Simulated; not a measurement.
# CrF6Mg, PBE: a self-consistent calculation at fixed positions

Program: an electronic-structure code (development build), plane waves with its own PAW datasets. The cell is strained, with displaced atoms. It was generated, and needn't be a real material.

## Input

Lengths are in Å, energies in eV and positions fractional. Keys for the starting density, mixing and convergence are left out.

```yaml
crystal:
  lattice:
    - [4.921151, 0.002671, -0.002297]
    - [-2.458263, 4.261894, 0.002253]
    - [-0.003519, -2.841052, 4.235206]
  atoms:
    - { symbol: Cr, position: [0.984818, 0.0107, 0.012662] }
    - { symbol: F, position: [0.276024, 0.917465, 0.767252] }
    - { symbol: F, position: [0.893585, 0.097414, 0.766294] }
    - { symbol: F, position: [0.676606, 0.506251, 0.723681] }
    - { symbol: F, position: [0.758927, 0.098917, 0.258709] }
    - { symbol: F, position: [0.136685, 0.895597, 0.24073] }
    - { symbol: F, position: [0.321747, 0.466436, 0.249583] }
    - { symbol: Mg, position: [0.504477, 0.978836, 0.490593] }
kpoints:
  mp_grid: { grid: [5, 5, 4], shift: [0.0, 0.0, 0.0] }
magnetization:
  spin_polarized: false
scf:
  occupations: { method: fermi_dirac }
  lower_state_search: "off"
hamiltonian:
  pseudopotentials: { kind: paw }
  xc: pbe
basis:
  ecutwfc: 420
```

## Result

- Free energy: -10155.6957 eV per cell, -1269.4620 eV per atom (its zero depends on the PAW datasets)
- Energy extrapolated to zero smearing: -10155.5204 eV per cell
- Valence electrons: 66
- k-points at the start of the run: 51
- Spin: not polarised

Electrons near each atom are the smooth valence density's integral over a sphere (radii in Å: Cr 1.40, F 0.96, Mg 1.40). The spheres may overlap, only waves up to 11 Å⁻¹ are summed, and the values aren't ionic charges.

| Atom | Electrons |
|---|---|
| Cr 1 | 16.46 |
| F 2 | 6.76 |
| F 3 | 6.84 |
| F 4 | 6.77 |
| F 5 | 6.83 |
| F 6 | 6.77 |
| F 7 | 6.84 |
| Mg 8 | 10.74 |

Long-wave Fourier components of the smooth valence density, as its integral over the cell times exp(-iG·r), in electrons:

| h k l | d, Å | Re | Im |
|---|---|---|---|
| 0 0 1 | 4.236 | 3.16 | -1.41 |
| 1 0 0 | 4.042 | 5.44 | 0.32 |
| 0 1 -1 | 4.041 | 5.80 | -0.50 |
| 1 -1 0 | 4.040 | 4.34 | 2.45 |
| 1 0 -1 | 3.542 | 25.2 | -0.01 |
| 0 1 0 | 3.541 | 25.2 | -0.92 |
| 1 -1 1 | 3.537 | 24.8 | 0.34 |
| 1 -1 -1 | 2.548 | 7.37 | 0.87 |
| 1 0 1 | 2.547 | 9.78 | -1.58 |
| 0 1 -2 | 2.547 | 7.39 | -1.44 |
| 1 1 -1 | 2.462 | -1.23 | 1.67 |
| 2 -1 0 | 2.461 | 6.31 | 2.87 |
| 1 -2 1 | 2.460 | 1.86 | 1.40 |
| 1 0 -2 | 2.184 | -1.78 | 2.58 |

This state isn't known to be the ground state.
